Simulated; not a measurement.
# Bi2Pr2Cs2Se6, a composed functional: a self-consistent calculation at fixed positions

Program: an electronic-structure code (development build), plane waves with its own PAW datasets. The cell is a known structure type with other elements put in, then strained and with its atoms displaced. It was generated, and needn't be a real material.

## Input

Lengths are in Å, energies in eV and positions fractional. Keys for the starting density, mixing and convergence are left out.

```yaml
crystal:
  lattice:
    - [4.344256, 0.042085, -0.020372]
    - [2.095787, -8.238116, -0.029152]
    - [0.052798, -0.027096, -11.41908]
  atoms:
    - { symbol: Bi, position: [0.467085, 0.085026, 0.734407] }
    - { symbol: Bi, position: [0.540034, 0.866064, 0.248188] }
    - { symbol: Pr, position: [0.990402, 0.001832, 0.011999] }
    - { symbol: Pr, position: [0.924411, 0.027891, 0.484586] }
    - { symbol: Cs, position: [0.700364, 0.506655, 0.73333] }
    - { symbol: Cs, position: [0.182587, 0.562095, 0.242421] }
    - { symbol: Se, position: [0.378776, 0.238604, 0.909951] }
    - { symbol: Se, position: [0.621407, 0.739639, 0.418127] }
    - { symbol: Se, position: [0.610795, 0.727376, 0.038834] }
    - { symbol: Se, position: [0.406213, 0.225167, 0.507253] }
    - { symbol: Se, position: [0.00198, 0.844332, 0.740638] }
    - { symbol: Se, position: [0.933258, 0.111921, 0.226033] }
kpoints:
  mp_grid: { grid: [4, 2, 2], shift: [0.5, 0.0, 0.0] }
magnetization:
  spin_polarized: false
scf:
  occupations: { method: methfessel_paxton, width: 0.0289 }
  lower_state_search: "off"
hamiltonian:
  pseudopotentials: { kind: paw }
  xc:
    exchange: { pbe: { weight: 1.0, kappa: 0.851, mu: 0.1569 } }
    correlation: lda
basis:
  ecutwfc: 420
```

## Result

- Free energy: -82841.7928 eV per cell, -6903.4827 eV per atom (its zero depends on the PAW datasets)
- Energy extrapolated to zero smearing: -82841.7910 eV per cell
- Valence electrons: 170
- k-points at the start of the run: 8
- Spin: not polarised

Electrons near each atom are the smooth valence density's integral over a sphere (radii in Å: Bi 1.40, Pr 1.40, Cs 1.40, Se 1.40). The spheres may overlap, only waves up to 11 Å⁻¹ are summed, and the values aren't ionic charges.

| Atom | Electrons |
|---|---|
| Bi 1 | 12.99 |
| Bi 2 | 13.25 |
| Pr 3 | 10.47 |
| Pr 4 | 10.56 |
| Cs 5 | 6.71 |
| Cs 6 | 6.75 |
| Se 7 | 15.22 |
| Se 8 | 15.46 |
| Se 9 | 15.09 |
| Se 10 | 15.24 |
| Se 11 | 15.03 |
| Se 12 | 15.16 |

Long-wave Fourier components of the smooth valence density, as its integral over the cell times exp(-iG·r), in electrons:

| h k l | d, Å | Re | Im |
|---|---|---|---|
| 0 0 1 | 11.419 | -1.09 | -4.40 |
| 0 1 0 | 8.258 | 48.9 | 7.10 |
| 0 1 1 | 6.707 | 14.0 | 2.91 |
| 0 1 -1 | 6.676 | -17.7 | 5.09 |
| 0 0 2 | 5.709 | -4.70 | 7.00 |
| 0 1 2 | 4.707 | -2.30 | -13.1 |
| 0 1 -2 | 4.686 | -10.4 | -6.41 |
| 1 0 0 | 4.220 | -19.3 | 11.2 |
| 1 1 0 | 4.181 | -15.3 | 4.88 |
| 0 2 0 | 4.129 | -25.7 | -17.6 |
| 1 0 1 | 3.969 | 17.2 | -4.70 |
| 1 0 -1 | 3.949 | -8.60 | -0.94 |
| 1 1 1 | 3.939 | -22.1 | -12.6 |
| 1 1 -1 | 3.913 | 29.5 | -1.32 |

This state isn't known to be the ground state.
